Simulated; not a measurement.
# Ga2H2Sn2Ba2, PBE: a self-consistent calculation at fixed positions

Program: an electronic-structure code (development build), plane waves with its own PAW datasets. The cell is strained, with displaced atoms. It was generated, and needn't be a real material.

## Input

Lengths are in Å, energies in eV and positions fractional. Keys for the starting density, mixing and convergence are left out.

```yaml
crystal:
  lattice:
    - [6.911496, 3.961888, 0.107671]
    - [-2.29723, 3.950452, -0.027881]
    - [0.080091, 0.008197, 5.366008]
  atoms:
    - { symbol: Ga, position: [0.370274, 0.996308, 0.611114] }
    - { symbol: Ga, position: [0.819361, 0.510621, 0.527456] }
    - { symbol: H, position: [0.337789, 0.99281, 0.906639] }
    - { symbol: H, position: [0.830049, 0.482834, 0.994362] }
    - { symbol: Sn, position: [0.173375, 0.519068, 0.468837] }
    - { symbol: Sn, position: [0.664499, 0.005335, 0.455429] }
    - { symbol: Ba, position: [0.996829, 0.00735, 0.002262] }
    - { symbol: Ba, position: [0.499094, 0.544936, 0.974829] }
kpoints:
  mp_grid: { grid: [3, 4, 4], shift: [0.0, 0.0, 0.5] }
magnetization:
  spin_polarized: false
scf:
  occupations: { method: methfessel_paxton, width: 0.2382 }
  lower_state_search: "off"
hamiltonian:
  pseudopotentials: { kind: paw }
  xc: pbe
basis:
  ecutwfc: 420
```

## Result

- Free energy: -31548.2574 eV per cell, -3943.5322 eV per atom (its zero depends on the PAW datasets)
- Energy extrapolated to zero smearing: -31548.2573 eV per cell
- Valence electrons: 76
- k-points at the start of the run: 24
- Spin: not polarised

Electrons near each atom are the smooth valence density's integral over a sphere (radii in Å: Ga 1.40, H 0.66, Sn 1.40, Ba 1.40). The spheres may overlap, only waves up to 11 Å⁻¹ are summed, and the values aren't ionic charges.

| Atom | Electrons |
|---|---|
| Ga 1 | 12.26 |
| Ga 2 | 11.94 |
| H 3 | 0.70 |
| H 4 | 0.60 |
| Sn 5 | 12.24 |
| Sn 6 | 12.46 |
| Ba 7 | 7.35 |
| Ba 8 | 7.39 |

Long-wave Fourier components of the smooth valence density, as its integral over the cell times exp(-iG·r), in electrons:

| h k l | d, Å | Re | Im |
|---|---|---|---|
| 1 0 0 | 7.964 | -3.86 | 1.96 |
| 0 0 1 | 5.364 | -27.1 | 5.31 |
| 0 1 0 | 4.569 | 0.24 | 3.24 |
| 1 0 1 | 4.506 | 6.19 | -7.52 |
| 1 0 -1 | 4.394 | -2.69 | 1.82 |
| 2 0 0 | 3.982 | -8.45 | 2.89 |
| 1 -1 0 | 3.974 | -13.1 | 0.17 |
| 1 1 0 | 3.953 | -11.1 | -1.62 |
| 0 1 -1 | 3.499 | 2.57 | -4.18 |
| 0 1 1 | 3.458 | 1.87 | 2.86 |
| 2 0 1 | 3.240 | 11.0 | 2.58 |
| 1 -1 1 | 3.231 | 33.9 | -2.36 |
| 1 1 1 | 3.187 | 33.1 | -6.80 |
| 1 1 -1 | 3.178 | 12.8 | -1.34 |

This state isn't known to be the ground state.
